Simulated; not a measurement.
# Bi2K6, PBE: a self-consistent calculation at fixed positions

Program: an electronic-structure code (development build), plane waves with its own PAW datasets. The cell matches entry 1010295 of the Crystallography Open Database, at 0.984 times its volume per atom.

## Input

Lengths are in Å, energies in eV and positions fractional. Keys for the starting density, mixing and convergence are left out.

```yaml
crystal:
  lattice:
    - [3.072731, 5.32212, 0.0]
    - [-3.072731, 5.32212, 0.0]
    - [0.0, 0.0, 10.875417]
  atoms:
    - { symbol: Bi, position: [0.3333, 0.3334, 0.25] }
    - { symbol: Bi, position: [0.6666, 0.6667, 0.75] }
    - { symbol: K, position: [0.0, 0.0, 0.25] }
    - { symbol: K, position: [0.0, 0.0, 0.75] }
    - { symbol: K, position: [0.3333, 0.3334, 0.583] }
    - { symbol: K, position: [0.6666, 0.6667, 0.083] }
    - { symbol: K, position: [0.3333, 0.3334, 0.917] }
    - { symbol: K, position: [0.6667, 0.6667, 0.417] }
kpoints:
  mp_grid: { grid: [4, 4, 2], shift: [0.0, 0.0, 0.5] }
magnetization:
  spin_polarized: false
scf:
  occupations: { method: gaussian, width: 0.0358 }
  lower_state_search: "off"
hamiltonian:
  pseudopotentials: { kind: paw }
  xc: pbe
basis:
  ecutwfc: 420
```

## Result

- Free energy: -34022.8683 eV per cell, -4252.8585 eV per atom (its zero depends on the PAW datasets)
- Energy extrapolated to zero smearing: -34022.8683 eV per cell
- Valence electrons: 84
- k-points at the start of the run: 16
- Spin: not polarised

Electrons near each atom are the smooth valence density's integral over a sphere (radii in Å: Bi 1.40, K 1.40). The spheres may overlap, only waves up to 11 Å⁻¹ are summed, and the values aren't ionic charges.

| Atom | Electrons |
|---|---|
| Bi 1 | 12.88 |
| Bi 2 | 12.88 |
| K 3 | 7.85 |
| K 4 | 7.85 |
| K 5 | 7.83 |
| K 6 | 7.83 |
| K 7 | 7.83 |
| K 8 | 7.83 |

Long-wave Fourier components of the smooth valence density, as its integral over the cell times exp(-iG·r), in electrons:

| h k l | d, Å | Re | Im |
|---|---|---|---|
| 0 0 2 | 5.438 | -24.8 | 0.00 |
| 0 1 0 | 5.322 | -12.4 | 0.01 |
| 1 0 0 | 5.322 | -12.3 | -0.01 |
| 1 1 0 | 5.322 | -12.3 | 0.00 |
| 0 1 1 | 4.780 | -8.38 | 0.00 |
| 0 1 -1 | 4.780 | 8.38 | 0.00 |
| 1 0 1 | 4.780 | -8.38 | -0.01 |
| 1 0 -1 | 4.780 | 8.38 | 0.00 |
| 1 1 1 | 4.780 | 8.39 | 0.00 |
| 1 1 -1 | 4.780 | -8.38 | 0.00 |
| 0 1 2 | 3.804 | -8.30 | 0.00 |
| 0 1 -2 | 3.804 | -8.30 | 0.00 |
| 1 0 2 | 3.804 | -8.30 | 0.00 |
| 1 0 -2 | 3.804 | -8.30 | 0.00 |

This state isn't known to be the ground state.
